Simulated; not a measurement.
# Ir6Hf2B8, a composed functional: a self-consistent calculation at fixed positions

Program: an electronic-structure code (development build), plane waves with its own PAW datasets. The cell is disordered. It was generated, and needn't be a real material.

## Input

Lengths are in Å, energies in eV and positions fractional. Keys for the starting density, mixing and convergence are left out.

```yaml
crystal:
  lattice:
    - [5.672618, -0.144753, -0.422657]
    - [-0.91532, 6.011066, 0.494237]
    - [0.710065, -0.565215, 5.12135]
  atoms:
    - { symbol: Ir, position: [0.485988, 0.143885, 0.119251] }
    - { symbol: Ir, position: [0.731462, 0.413064, 0.404879] }
    - { symbol: Ir, position: [0.049691, 0.593722, 0.764483] }
    - { symbol: Ir, position: [0.48596, 0.624199, 0.697522] }
    - { symbol: Ir, position: [0.097703, 0.002855, 0.337075] }
    - { symbol: Ir, position: [0.076472, 0.26779, 0.007326] }
    - { symbol: Hf, position: [0.670077, 0.792994, 0.217339] }
    - { symbol: Hf, position: [0.475866, 0.054788, 0.618351] }
    - { symbol: B, position: [0.108029, 0.467463, 0.351182] }
    - { symbol: B, position: [0.258844, 0.735242, 0.445623] }
    - { symbol: B, position: [0.170052, 0.710846, 0.127429] }
    - { symbol: B, position: [0.784571, 0.026177, 0.876708] }
    - { symbol: B, position: [0.622582, 0.46254, 0.988651] }
    - { symbol: B, position: [0.072364, 0.99359, 0.743568] }
    - { symbol: B, position: [0.788999, 0.302827, 0.780215] }
    - { symbol: B, position: [0.837285, 0.797407, 0.612177] }
kpoints:
  mp_grid: { grid: [3, 3, 4], shift: [0.0, 0.5, 0.0] }
magnetization:
  spin_polarized: false
scf:
  occupations: { method: fermi_dirac }
  lower_state_search: "off"
hamiltonian:
  pseudopotentials: { kind: paw }
  xc: { exchange: r2scan, correlation: pbesol }
basis:
  ecutwfc: 500
```

## Result

- Free energy: -104514.2233 eV per cell, -6532.1390 eV per atom (its zero depends on the PAW datasets)
- Energy extrapolated to zero smearing: -104514.1092 eV per cell
- Valence electrons: 178
- k-points at the start of the run: 19
- Spin: not polarised

Electrons near each atom are the smooth valence density's integral over a sphere (radii in Å: Ir 1.40, Hf 1.40, B 1.15). The spheres may overlap, only waves up to 11 Å⁻¹ are summed, and the values aren't ionic charges.

| Atom | Electrons |
|---|---|
| Ir 1 | 16.66 |
| Ir 2 | 16.62 |
| Ir 3 | 16.84 |
| Ir 4 | 16.62 |
| Ir 5 | 16.78 |
| Ir 6 | 16.69 |
| Hf 7 | 24.50 |
| Hf 8 | 24.62 |
| B 9 | 3.17 |
| B 10 | 3.69 |
| B 11 | 3.09 |
| B 12 | 3.46 |
| B 13 | 3.30 |
| B 14 | 3.36 |
| B 15 | 3.60 |
| B 16 | 3.44 |

Long-wave Fourier components of the smooth valence density, as its integral over the cell times exp(-iG·r), in electrons:

| h k l | d, Å | Re | Im |
|---|---|---|---|
| 0 1 0 | 5.996 | 14.1 | 2.40 |
| 1 0 0 | 5.587 | -20.0 | 10.3 |
| 0 0 1 | 5.186 | -9.19 | -5.99 |
| 1 -1 0 | 4.508 | -7.10 | -6.92 |
| 0 1 -1 | 3.996 | -4.92 | 6.00 |
| 1 0 1 | 3.916 | 31.4 | -6.50 |
| 0 1 1 | 3.853 | -4.43 | -25.3 |
| 1 1 0 | 3.767 | -28.9 | -14.3 |
| 1 0 -1 | 3.696 | -4.07 | -1.08 |
| 1 -1 1 | 3.535 | 8.51 | -5.76 |
| 1 -1 -1 | 3.283 | 12.5 | 45.4 |
| 1 1 1 | 3.071 | -23.6 | 8.71 |
| 1 1 -1 | 3.025 | 0.56 | 2.92 |
| 0 2 0 | 2.998 | 5.31 | -18.7 |

This state isn't known to be the ground state.
